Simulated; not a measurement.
# GaKRb2F6, r2SCAN: a self-consistent calculation at fixed positions

Program: an electronic-structure code (development build), plane waves with its own PAW datasets. The cell is a known structure type with other elements put in, then strained and with its atoms displaced. It was generated, and needn't be a real material.

## Input

Lengths are in Å, energies in eV and positions fractional. Keys for the starting density, mixing and convergence are left out.

```yaml
crystal:
  lattice:
    - [-0.06116, 4.428217, 4.4383]
    - [4.42513, -0.052507, 4.429647]
    - [4.423817, 4.418252, -0.051194]
  atoms:
    - { symbol: Ga, position: [0.02065, 0.99455, 0.997197] }
    - { symbol: K, position: [0.502313, 0.505035, 0.493356] }
    - { symbol: Rb, position: [0.258539, 0.24175, 0.254133] }
    - { symbol: Rb, position: [0.731112, 0.748531, 0.766907] }
    - { symbol: F, position: [0.220736, 0.226265, 0.787209] }
    - { symbol: F, position: [0.762783, 0.766569, 0.224959] }
    - { symbol: F, position: [0.798678, 0.230389, 0.219106] }
    - { symbol: F, position: [0.223458, 0.771794, 0.773877] }
    - { symbol: F, position: [0.236302, 0.771278, 0.224346] }
    - { symbol: F, position: [0.781336, 0.219833, 0.766128] }
kpoints:
  mp_grid: { grid: [4, 4, 4], shift: [0.5, 0.0, 0.5] }
magnetization:
  spin_polarized: false
scf:
  occupations: { method: fermi_dirac, width: 0.1098 }
  lower_state_search: "off"
hamiltonian:
  pseudopotentials: { kind: paw }
  xc: r2scan
basis:
  ecutwfc: 500
```

## Result

- Free energy: -16759.5746 eV per cell, -1675.9575 eV per atom (its zero depends on the PAW datasets)
- Energy extrapolated to zero smearing: -16759.5746 eV per cell
- Valence electrons: 82
- k-points at the start of the run: 32
- Spin: not polarised

Electrons near each atom are the smooth valence density's integral over a sphere (radii in Å: Ga 1.40, K 1.40, Rb 1.40, F 0.96). The spheres may overlap, only waves up to 11 Å⁻¹ are summed, and the values aren't ionic charges.

| Atom | Electrons |
|---|---|
| Ga 1 | 12.23 |
| K 2 | 7.99 |
| Rb 3 | 7.42 |
| Rb 4 | 7.44 |
| F 5 | 6.73 |
| F 6 | 6.70 |
| F 7 | 6.71 |
| F 8 | 6.72 |
| F 9 | 6.73 |
| F 10 | 6.71 |

Long-wave Fourier components of the smooth valence density, as its integral over the cell times exp(-iG·r), in electrons:

| h k l | d, Å | Re | Im |
|---|---|---|---|
| 1 0 0 | 5.174 | 9.25 | -1.49 |
| 0 1 0 | 5.161 | 9.56 | 0.67 |
| 0 0 1 | 5.159 | 10.9 | -0.14 |
| 1 1 1 | 5.080 | 7.20 | -0.77 |
| 1 1 0 | 4.459 | 18.1 | -4.31 |
| 0 1 1 | 4.454 | 18.4 | 1.39 |
| 1 0 1 | 4.449 | 18.2 | -0.69 |
| 1 0 -1 | 3.173 | 13.3 | -1.75 |
| 1 -1 0 | 3.170 | 13.1 | 0.54 |
| 0 1 -1 | 3.165 | 13.0 | -0.34 |
| 2 1 1 | 3.134 | 11.9 | -3.49 |
| 1 2 1 | 3.130 | 12.2 | 0.03 |
| 1 1 2 | 3.126 | 12.3 | -0.98 |
| 1 -1 -1 | 2.704 | 3.26 | -0.96 |

This state isn't known to be the ground state.
